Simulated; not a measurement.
# Mn2, PBE: a self-consistent calculation at fixed positions

Program: an electronic-structure code (development build), plane waves with its own PAW datasets. The cell is a known structure type with other elements put in, at an estimated volume. It was generated, and needn't be a real material.

## Input

Lengths are in Å, energies in eV and positions fractional. Keys for the starting density, mixing and convergence are left out.

```yaml
crystal:
  lattice:
    - [3.00775783, 0.0, 0.0]
    - [0.0, 3.00775783, 0.0]
    - [0.0, 0.0, 3.00775783]
  atoms:
    - { symbol: Mn, position: [0.0, 0.0, 0.0], spin: 3.6, spin_axis: [0.0, 0.0, 1.0] }
    - { symbol: Mn, position: [0.5, 0.5, 0.5], spin: 3.6, spin_axis: [1.0, 0.0, 0.0] }
kpoints:
  mp_grid: { grid: [6, 6, 6], shift: [0.5, 0.5, 0.5] }
magnetization:
  noncollinear: true
  spin_orbit: false
scf:
  occupations: { method: gaussian, width: 0.1954 }
hamiltonian:
  pseudopotentials: { kind: paw }
  xc: pbe
basis:
  ecutwfc: 420
```

## Result

The moments were held by a constraint that the input above leaves out: spin_locking {"lock_directions": true}.

- Free energy: -7797.1134 eV per cell, -3898.5567 eV per atom (its zero depends on the PAW datasets)
- Energy extrapolated to zero smearing: -7797.0744 eV per cell
- Valence electrons: 30
- k-points at the start of the run: 10
- Spin: spinor wavefunctions
- Total spin moment of the cell: about (2.7, 0.0, 2.7) μB

Electrons near each atom are the smooth valence density's integral over a sphere (radii in Å: Mn 1.40). The spheres may overlap, only waves up to 11 Å⁻¹ are summed, and the values aren't ionic charges. The spin moments are the program's own, under a smooth weight round each atom that overlaps its neighbours', so an atom can show some of a neighbour's spin and they needn't add up to the total.

| Atom | Electrons | Spin moment (x, y, z), μB |
|---|---|---|
| Mn 1 | 14.53 | 0.05, 0.00, 2.54 |
| Mn 2 | 14.53 | 2.54, 0.00, 0.05 |

Long-wave Fourier components of the smooth valence density, as its integral over the cell times exp(-iG·r), in electrons:

| h k l | d, Å | Re | Im |
|---|---|---|---|
| 0 1 1 | 2.127 | 15.8 | 0.00 |
| 0 1 -1 | 2.127 | 15.8 | 0.00 |
| 1 0 1 | 2.127 | 15.8 | 0.00 |
| 1 0 -1 | 2.127 | 15.8 | 0.00 |
| 1 1 0 | 2.127 | 15.8 | 0.00 |
| 1 -1 0 | 2.127 | 15.8 | 0.00 |
| 0 0 2 | 1.504 | 10.5 | 0.00 |
| 0 2 0 | 1.504 | 10.5 | 0.00 |
| 2 0 0 | 1.504 | 10.5 | 0.00 |
| 1 1 2 | 1.228 | 7.19 | 0.00 |
| 1 1 -2 | 1.228 | 7.19 | 0.00 |
| 1 2 1 | 1.228 | 7.19 | 0.00 |
| 1 2 -1 | 1.228 | 7.19 | 0.00 |
| 1 -2 1 | 1.228 | 7.19 | 0.00 |
